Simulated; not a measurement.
# GeMn, PBE: a self-consistent calculation at fixed positions

Program: an electronic-structure code (development build), plane waves with its own PAW datasets. The cell is a known structure type with other elements put in, then strained and with its atoms displaced. It was generated, and needn't be a real material.

## Input

Lengths are in Å, energies in eV and positions fractional. Keys for the starting density, mixing and convergence are left out.

```yaml
crystal:
  lattice:
    - [3.114719, -0.04173, -0.014547]
    - [-0.04173, 3.180102, -0.030153]
    - [-0.014547, -0.030153, 3.099269]
  atoms:
    - { symbol: Ge, position: [0.562338, 0.587799, 0.536739] }
    - { symbol: Mn, position: [0.03186, 0.021088, 0.031009] }
kpoints:
  mp_grid: { grid: [6, 6, 6], shift: [0.5, 0.5, 0.5] }
magnetization:
  spin_polarized: false
scf:
  occupations: { method: fermi_dirac }
  lower_state_search: "off"
hamiltonian:
  pseudopotentials: { kind: paw }
  xc: pbe
basis:
  ecutwfc: 420
```

## Result

- Free energy: -8193.0633 eV per cell, -4096.5316 eV per atom (its zero depends on the PAW datasets)
- Energy extrapolated to zero smearing: -8193.0049 eV per cell
- Valence electrons: 29
- k-points at the start of the run: 108
- Spin: not polarised

Electrons near each atom are the smooth valence density's integral over a sphere (radii in Å: Ge 1.40, Mn 1.40). The spheres may overlap, only waves up to 11 Å⁻¹ are summed, and the values aren't ionic charges.

| Atom | Electrons |
|---|---|
| Ge 1 | 13.03 |
| Mn 2 | 14.41 |

Long-wave Fourier components of the smooth valence density, as its integral over the cell times exp(-iG·r), in electrons:

| h k l | d, Å | Re | Im |
|---|---|---|---|
| 0 1 0 | 3.179 | 2.22 | 3.84 |
| 1 0 0 | 3.114 | 1.34 | 1.67 |
| 0 0 1 | 3.099 | 0.85 | 0.20 |
| 1 -1 0 | 2.255 | 16.3 | 0.70 |
| 0 1 -1 | 2.241 | 15.9 | -1.97 |
| 1 0 -1 | 2.207 | 16.0 | -1.30 |
| 0 1 1 | 2.198 | 13.3 | -8.13 |
| 1 1 0 | 2.195 | 12.3 | -8.97 |
| 1 0 1 | 2.186 | 13.8 | -7.66 |
| 1 -1 1 | 1.829 | -0.17 | -1.28 |
| 1 -1 -1 | 1.817 | 0.49 | -1.70 |
| 1 1 -1 | 1.809 | 1.59 | 3.45 |
| 1 1 1 | 1.774 | 3.13 | 2.75 |
| 0 2 0 | 1.589 | 8.16 | -6.80 |

This state isn't known to be the ground state.
